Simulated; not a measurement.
# Ge2Ag2La2, r2SCAN: a self-consistent calculation at fixed positions

Program: an electronic-structure code (development build), plane waves with its own PAW datasets. The cell matches entry 1509369 of the Crystallography Open Database, at 0.998 times its volume per atom.

## Input

Lengths are in Å, energies in eV and positions fractional. Keys for the starting density, mixing and convergence are left out.

```yaml
crystal:
  lattice:
    - [2.278097, 3.94578, 0.0]
    - [-2.278097, 3.94578, 0.0]
    - [0.0, 0.0, 7.892559]
  atoms:
    - { symbol: Ge, position: [0.3333, 0.3334, 0.4582] }
    - { symbol: Ge, position: [0.6666, 0.6667, 0.9582] }
    - { symbol: Ag, position: [0.3333, 0.3334, 0.0014] }
    - { symbol: Ag, position: [0.6666, 0.6667, 0.5014] }
    - { symbol: La, position: [0.0, 0.0, 0.25] }
    - { symbol: La, position: [0.0, 0.0, 0.75] }
kpoints:
  mp_grid: { grid: [5, 5, 3], shift: [0.0, 0.0, 0.0] }
magnetization:
  spin_polarized: false
scf:
  occupations: { method: fermi_dirac }
  lower_state_search: "off"
hamiltonian:
  pseudopotentials: { kind: paw }
  xc: r2scan
basis:
  ecutwfc: 500
```

## Result

- Free energy: -36347.3157 eV per cell, -6057.8860 eV per atom (its zero depends on the PAW datasets)
- Energy extrapolated to zero smearing: -36347.3033 eV per cell
- Valence electrons: 88
- k-points at the start of the run: 24
- Spin: not polarised

Electrons near each atom are the smooth valence density's integral over a sphere (radii in Å: Ge 1.40, Ag 1.40, La 1.40). The spheres may overlap, only waves up to 11 Å⁻¹ are summed, and the values aren't ionic charges.

| Atom | Electrons |
|---|---|
| Ge 1 | 13.02 |
| Ge 2 | 13.02 |
| Ag 3 | 18.22 |
| Ag 4 | 18.22 |
| La 5 | 8.18 |
| La 6 | 8.18 |

Long-wave Fourier components of the smooth valence density, as the integral over the cell of the density times exp(-iG·r), in electrons:

| h k l | d, Å | Re | Im |
|---|---|---|---|
| 0 0 2 | 3.946 | 37.3 | 10.8 |
| 1 1 0 | 3.946 | -14.4 | 0.00 |
| 0 1 0 | 3.946 | -14.4 | 0.01 |
| 1 0 0 | 3.946 | -14.4 | -0.01 |
| 1 1 1 | 3.529 | 5.06 | 6.52 |
| 1 1 -1 | 3.529 | -5.06 | 6.52 |
| 0 1 1 | 3.529 | -5.06 | -6.52 |
| 0 1 -1 | 3.529 | 5.06 | -6.52 |
| 1 0 1 | 3.529 | -5.06 | -6.52 |
| 1 0 -1 | 3.529 | 5.06 | -6.52 |
| 1 1 2 | 2.790 | -26.9 | -4.46 |
| 1 1 -2 | 2.790 | -26.9 | 4.46 |
| 0 1 2 | 2.790 | -26.9 | -4.46 |
| 0 1 -2 | 2.790 | -26.9 | 4.47 |

This state isn't known to be the ground state.
